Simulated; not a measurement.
# ZnPtC6N6, PBE: a self-consistent calculation at fixed positions

Program: an electronic-structure code (development build), plane waves with its own PAW datasets. The cell is a slab in vacuum. It was generated, and needn't be a real material.

## Input

Lengths are in Å, energies in eV and positions fractional. Keys for the starting density, mixing and convergence are left out.

```yaml
crystal:
  lattice:
    - [10.775098, 0.0, 0.0]
    - [0.137061, -7.596006, 0.0]
    - [0.0, 0.0, 20.03683033]
  atoms:
    - { symbol: Zn, position: [0.74875, 0.256651, 0.49751788] }
    - { symbol: Pt, position: [0.248487, 0.254349, 0.50048364] }
    - { symbol: C, position: [0.249245, 0.441974, 0.5711876] }
    - { symbol: C, position: [0.251179, 0.052728, 0.42839079] }
    - { symbol: C, position: [0.251819, 0.439287, 0.42836339] }
    - { symbol: C, position: [0.246606, 0.06207, 0.56936796] }
    - { symbol: C, position: [0.442024, 0.254104, 0.49580556] }
    - { symbol: C, position: [0.053914, 0.25164, 0.49847831] }
    - { symbol: "N", position: [0.7492, 0.052831, 0.42421879] }
    - { symbol: "N", position: [0.750357, 0.456414, 0.57578121] }
    - { symbol: "N", position: [0.752252, 0.051602, 0.57329262] }
    - { symbol: "N", position: [0.748983, 0.448069, 0.42642808] }
    - { symbol: "N", position: [0.547641, 0.252509, 0.50169673] }
    - { symbol: "N", position: [0.950181, 0.25118, 0.498543] }
kpoints:
  mp_grid: { grid: [2, 3, 1], shift: [0.5, 0.5, 0.0] }
magnetization:
  spin_polarized: false
scf:
  occupations: { method: gaussian, width: 0.0107 }
  lower_state_search: "off"
hamiltonian:
  pseudopotentials: { kind: paw }
  xc: pbe
efield:
  axis: 3
  dipole_correction: true
basis:
  ecutwfc: 420
```

## Result

- Free energy: -19600.2280 eV per cell, -1400.0163 eV per atom (its zero depends on the PAW datasets)
- Energy extrapolated to zero smearing: -19600.2228 eV per cell
- Valence electrons: 84
- k-points at the start of the run: 3
- Spin: not polarised

Electrons near each atom are the smooth valence density's integral over a sphere (radii in Å: Zn 1.40, Pt 1.40, C 1.06, N 1.02). The spheres may overlap, only waves up to 11 Å⁻¹ are summed, and the values aren't ionic charges.

| Atom | Electrons |
|---|---|
| Zn 1 | 11.51 |
| Pt 2 | 17.63 |
| C 3 | 3.14 |
| C 4 | 3.07 |
| C 5 | 3.14 |
| C 6 | 3.15 |
| C 7 | 4.71 |
| C 8 | 4.81 |
| N 9 | 4.11 |
| N 10 | 4.10 |
| N 11 | 4.10 |
| N 12 | 4.14 |
| N 13 | 5.34 |
| N 14 | 5.41 |

Long-wave Fourier components of the smooth valence density, as its integral over the cell times exp(-iG·r), in electrons:

| h k l | d, Å | Re | Im |
|---|---|---|---|
| 0 0 1 | 20.037 | -79.2 | -0.33 |
| 1 0 0 | 10.773 | 0.14 | -0.77 |
| 0 0 2 | 10.018 | 66.4 | 0.60 |
| 1 0 1 | 9.489 | 0.00 | 1.38 |
| 1 0 -1 | 9.489 | -0.27 | 1.18 |
| 0 1 0 | 7.596 | -1.20 | -54.7 |
| 1 0 2 | 7.337 | -0.17 | -2.81 |
| 1 0 -2 | 7.337 | 0.42 | -2.49 |
| 0 1 1 | 7.103 | 0.83 | 52.9 |
| 0 1 -1 | 7.103 | 1.48 | 53.3 |
| 0 0 3 | 6.679 | -49.1 | -0.76 |
| 1 1 0 | 6.261 | -3.55 | -0.22 |
| 1 -1 0 | 6.156 | 3.94 | -0.02 |
| 0 1 2 | 6.053 | -0.44 | -48.1 |

This state isn't known to be the ground state.
